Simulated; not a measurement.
# Sb2Na2Ti2O, r2SCAN +U: a self-consistent calculation at fixed positions

Program: an electronic-structure code (development build), plane waves with its own PAW datasets. The cell is strained, with displaced atoms. It was generated, and needn't be a real material.

## Input

Lengths are in Å, energies in eV and positions fractional. Keys for the starting density, mixing and convergence are left out.

```yaml
crystal:
  lattice:
    - [0.023088, 4.270694, -0.013074]
    - [4.189312, 0.023088, 0.025556]
    - [2.05525, 2.172956, -8.668868]
  atoms:
    - { symbol: Sb, position: [0.123534, 0.104981, 0.752493] }
    - { symbol: Sb, position: [0.879204, 0.898657, 0.244902] }
    - { symbol: Na, position: [0.314185, 0.315209, 0.367619] }
    - { symbol: Na, position: [0.696683, 0.686661, 0.631106] }
    - { symbol: Ti, position: [0.514324, 0.016361, 0.990288] }
    - { symbol: Ti, position: [0.029884, 0.491812, 0.997376] }
    - { symbol: O, position: [0.499674, 0.494215, 0.99773] }
kpoints:
  mp_grid: { grid: [4, 5, 2], shift: [0.5, 0.0, 0.0] }
magnetization:
  spin_polarized: true
scf:
  occupations: { method: fermi_dirac, width: 0.0346 }
hamiltonian:
  pseudopotentials: { kind: paw }
  xc: r2scan
  hubbard:
    projectors: all-electron-ortho-atomic
    sites: [{ species: Ti, l: d, u: 6.5, j: 0.54 }]
basis:
  ecutwfc: 500
```

## Result

- Free energy: -21551.2895 eV per cell, -3078.7556 eV per atom (its zero depends on the PAW datasets)
- Energy extrapolated to zero smearing: -21551.2881 eV per cell
- Valence electrons: 78
- k-points at the start of the run: 20
- Spin: collinear
- Total spin moment of the cell: about 2.6 μB

Electrons near each atom are the smooth valence density's integral over a sphere (radii in Å: Sb 1.40, Na 1.40, Ti 1.40, O 0.95). The spheres may overlap, only waves up to 11 Å⁻¹ are summed, and the values aren't ionic charges. The spin moments are the program's own, from other spheres that don't overlap.

| Atom | Electrons | Spin moment, μB |
|---|---|---|
| Sb 1 | 13.26 | -0.24 |
| Sb 2 | 13.22 | -0.25 |
| Na 3 | 8.25 | -0.02 |
| Na 4 | 8.25 | -0.02 |
| Ti 5 | 10.87 | 1.15 |
| Ti 6 | 10.87 | 1.19 |
| O 7 | 5.81 | -0.03 |

Long-wave Fourier components of the smooth valence density, as its integral over the cell times exp(-iG·r), in electrons:

| h k l | d, Å | Re | Im |
|---|---|---|---|
| 0 0 1 | 8.675 | 17.2 | 0.91 |
| 0 0 2 | 4.337 | -0.78 | 1.17 |
| 1 0 1 | 4.153 | 3.98 | -1.16 |
| 1 0 0 | 4.141 | 5.35 | -0.85 |
| 0 1 0 | 4.083 | 6.61 | -1.74 |
| 0 1 1 | 4.061 | 2.47 | -1.26 |
| 1 0 2 | 3.446 | -5.23 | -2.11 |
| 1 0 -1 | 3.425 | -5.32 | -0.65 |
| 0 1 -1 | 3.412 | -3.33 | -1.62 |
| 0 1 2 | 3.373 | -6.69 | -0.87 |
| 1 1 1 | 3.007 | 21.1 | 1.40 |
| 1 -1 0 | 2.974 | 21.1 | 1.15 |
| 0 0 3 | 2.892 | 27.6 | 1.92 |
| 1 1 0 | 2.845 | -16.1 | 2.79 |

This state isn't known to be the ground state.
